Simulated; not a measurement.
# BeB2, r2SCAN: a self-consistent calculation at fixed positions

Program: an electronic-structure code (development build), plane waves with its own PAW datasets. The cell is a known structure type with other elements put in, then strained and with its atoms displaced. It was generated, and needn't be a real material.

## Input

Lengths are in Å, energies in eV and positions fractional. Keys for the starting density, mixing and convergence are left out.

```yaml
crystal:
  lattice:
    - [1.311763, 2.290623, 0.035807]
    - [-1.374258, 2.326705, 0.025794]
    - [0.011188, 0.039743, 2.869412]
  atoms:
    - { symbol: Be, position: [0.008438, 0.995772, 0.002784] }
    - { symbol: B, position: [0.341463, 0.327511, 0.495622] }
    - { symbol: B, position: [0.661637, 0.679734, 0.505425] }
kpoints:
  mp_grid: { grid: [8, 8, 6], shift: [0.5, 0.5, 0.0] }
magnetization:
  spin_polarized: false
scf:
  occupations: { method: methfessel_paxton, width: 0.1366 }
  lower_state_search: "off"
hamiltonian:
  pseudopotentials: { kind: paw }
  xc: r2scan
basis:
  ecutwfc: 500
```

## Result

- Free energy: -405.1568 eV per cell, -135.0523 eV per atom (its zero depends on the PAW datasets)
- Energy extrapolated to zero smearing: -405.1565 eV per cell
- Valence electrons: 8
- k-points at the start of the run: 192
- Spin: not polarised

Electrons near each atom are the smooth valence density's integral over a sphere (radii in Å: Be 1.31, B 1.15). The spheres may overlap, only waves up to 11 Å⁻¹ are summed, and the values aren't ionic charges.

| Atom | Electrons |
|---|---|
| Be 1 | 2.78 |
| B 2 | 4.12 |
| B 3 | 4.13 |

Long-wave Fourier components of the smooth valence density, as its integral over the cell times exp(-iG·r), in electrons:

| h k l | d, Å | Re | Im |
|---|---|---|---|
| 0 0 1 | 2.869 | -2.39 | 0.00 |
| 0 1 0 | 2.349 | -0.63 | 0.03 |
| 1 1 0 | 2.307 | -0.76 | 0.03 |
| 1 0 0 | 2.294 | -0.81 | 0.00 |
| 0 1 1 | 1.823 | 0.34 | -0.01 |
| 1 1 1 | 1.822 | 0.46 | -0.02 |
| 0 1 -1 | 1.811 | 0.36 | -0.01 |
| 1 0 1 | 1.810 | 0.42 | -0.01 |
| 1 1 -1 | 1.774 | 0.34 | -0.01 |
| 1 0 -1 | 1.774 | 0.38 | 0.00 |
| 0 0 2 | 1.434 | 0.16 | 0.00 |
| 1 2 0 | 1.351 | -0.26 | 0.01 |
| 1 -1 0 | 1.343 | -0.26 | 0.00 |
| 2 1 0 | 1.319 | -0.23 | 0.01 |

This state isn't known to be the ground state.
